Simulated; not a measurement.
# Os2P4, PBE: a self-consistent calculation at fixed positions

Program: an electronic-structure code (development build), plane waves with its own PAW datasets. The cell matches entry 9009916 of the Crystallography Open Database, at 1.025 times its volume per atom.

## Input

Lengths are in Å, energies in eV and positions fractional. Keys for the starting density, mixing and convergence are left out.

```yaml
crystal:
  lattice:
    - [5.143986, 0.0, 0.0]
    - [0.0, 5.951705, 0.0]
    - [0.0, 0.0, 2.942777]
  atoms:
    - { symbol: Os, position: [0.0, 0.0, 0.0] }
    - { symbol: Os, position: [0.5, 0.5, 0.5] }
    - { symbol: P, position: [0.1634, 0.3723, 0.0] }
    - { symbol: P, position: [0.8366, 0.6277, 0.0] }
    - { symbol: P, position: [0.6634, 0.1277, 0.5] }
    - { symbol: P, position: [0.3366, 0.8723, 0.5] }
kpoints:
  mp_grid: { grid: [4, 3, 6], shift: [0.5, 0.0, 0.0] }
magnetization:
  spin_polarized: false
scf:
  occupations: { method: gaussian, width: 0.063 }
  lower_state_search: "off"
hamiltonian:
  pseudopotentials: { kind: paw }
  xc: pbe
basis:
  ecutwfc: 420
```

## Result

- Free energy: -25795.0319 eV per cell, -4299.1720 eV per atom (its zero depends on the PAW datasets)
- Energy extrapolated to zero smearing: -25795.0319 eV per cell
- Valence electrons: 52
- k-points at the start of the run: 16
- Spin: not polarised

Electrons near each atom are the smooth valence density's integral over a sphere (radii in Å: Os 1.40, P 1.39). The spheres may overlap, only waves up to 11 Å⁻¹ are summed, and the values aren't ionic charges.

| Atom | Electrons |
|---|---|
| Os 1 | 15.27 |
| Os 2 | 15.27 |
| P 3 | 4.98 |
| P 4 | 4.98 |
| P 5 | 4.98 |
| P 6 | 4.98 |

Long-wave Fourier components of the smooth valence density, as its integral over the cell times exp(-iG·r), in electrons:

| h k l | d, Å | Re | Im |
|---|---|---|---|
| 1 1 0 | 3.892 | 18.7 | 0.00 |
| 1 -1 0 | 3.892 | 18.7 | 0.00 |
| 0 2 0 | 2.976 | 17.6 | 0.00 |
| 0 1 1 | 2.638 | 12.3 | 0.00 |
| 0 1 -1 | 2.638 | 12.3 | 0.00 |
| 1 2 0 | 2.576 | 3.80 | 0.00 |
| 1 -2 0 | 2.576 | -3.80 | 0.00 |
| 2 0 0 | 2.572 | 12.9 | 0.00 |
| 1 0 1 | 2.554 | 17.6 | 0.00 |
| 1 0 -1 | 2.554 | 17.6 | 0.00 |
| 2 1 0 | 2.361 | -2.19 | 0.00 |
| 2 -1 0 | 2.361 | 2.19 | 0.00 |
| 1 1 1 | 2.347 | -2.04 | 0.00 |
| 1 1 -1 | 2.347 | -2.04 | 0.00 |

This state isn't known to be the ground state.
